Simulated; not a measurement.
# Pb2Br2O2H2, a composed functional: a self-consistent calculation at fixed positions

Program: an electronic-structure code (development build), plane waves with its own PAW datasets. The cell is a known structure type with other elements put in, at an estimated volume. It was generated, and needn't be a real material.

## Input

Lengths are in Å, energies in eV and positions fractional. Keys for the starting density, mixing and convergence are left out.

```yaml
crystal:
  lattice:
    - [0.0, 4.107719, 0.0]
    - [5.57044, -2.053859, 0.0]
    - [-2.175696, 2.053859, -6.594129]
  atoms:
    - { symbol: Pb, position: [0.1719, 0.103, 0.7592] }
    - { symbol: Pb, position: [0.8281, 0.897, 0.2408] }
    - { symbol: Br, position: [0.4332, 0.6754, 0.809] }
    - { symbol: Br, position: [0.5668, 0.3246, 0.191] }
    - { symbol: O, position: [0.198, 0.805, 0.409] }
    - { symbol: O, position: [0.802, 0.195, 0.591] }
    - { symbol: H, position: [0.108, 0.626, 0.41] }
    - { symbol: H, position: [0.892, 0.374, 0.59] }
kpoints:
  mp_grid: { grid: [5, 4, 3], shift: [0.0, 0.0, 0.5] }
magnetization:
  spin_polarized: false
scf:
  occupations: { method: fermi_dirac }
  lower_state_search: "off"
hamiltonian:
  pseudopotentials: { kind: paw }
  xc: { exchange: { rpw86: 0.21, pbe: 0.79 }, correlation: lyp }
basis:
  ecutwfc: 420
```

## Result

- Free energy: -30571.9938 eV per cell, -3821.4992 eV per atom (its zero depends on the PAW datasets)
- Energy extrapolated to zero smearing: -30571.9938 eV per cell
- Valence electrons: 56
- k-points at the start of the run: 31
- Spin: not polarised

Electrons near each atom are the smooth valence density's integral over a sphere (radii in Å: Pb 1.40, Br 1.40, O 0.95, H 0.66). The spheres may overlap, only waves up to 11 Å⁻¹ are summed, and the values aren't ionic charges.

| Atom | Electrons |
|---|---|
| Pb 1 | 11.80 |
| Pb 2 | 11.80 |
| Br 3 | 6.09 |
| Br 4 | 6.09 |
| O 5 | 5.77 |
| O 6 | 5.77 |
| H 7 | 0.98 |
| H 8 | 0.98 |

Long-wave Fourier components of the smooth valence density, as the integral over the cell of the density times exp(-iG·r), in electrons:

| h k l | d, Å | Re | Im |
|---|---|---|---|
| 0 0 1 | 6.594 | -5.35 | 0.00 |
| 0 1 0 | 5.290 | 15.3 | 0.00 |
| 0 1 -1 | 4.953 | -13.3 | 0.00 |
| 1 0 0 | 3.794 | 5.33 | 0.00 |
| 1 -1 1 | 3.794 | 5.33 | 0.00 |
| 0 1 1 | 3.611 | 7.12 | 0.00 |
| 1 0 1 | 3.571 | 7.20 | 0.00 |
| 1 -1 0 | 3.571 | 7.20 | 0.00 |
| 0 1 -2 | 3.301 | 2.24 | 0.00 |
| 0 0 2 | 3.297 | -16.7 | 0.00 |
| 1 0 -1 | 3.065 | -15.3 | 0.00 |
| 1 -1 2 | 3.065 | -15.3 | 0.00 |
| 0 2 -1 | 2.773 | -14.5 | 0.00 |
| 1 1 0 | 2.753 | 10.2 | 0.00 |

This state isn't known to be the ground state.
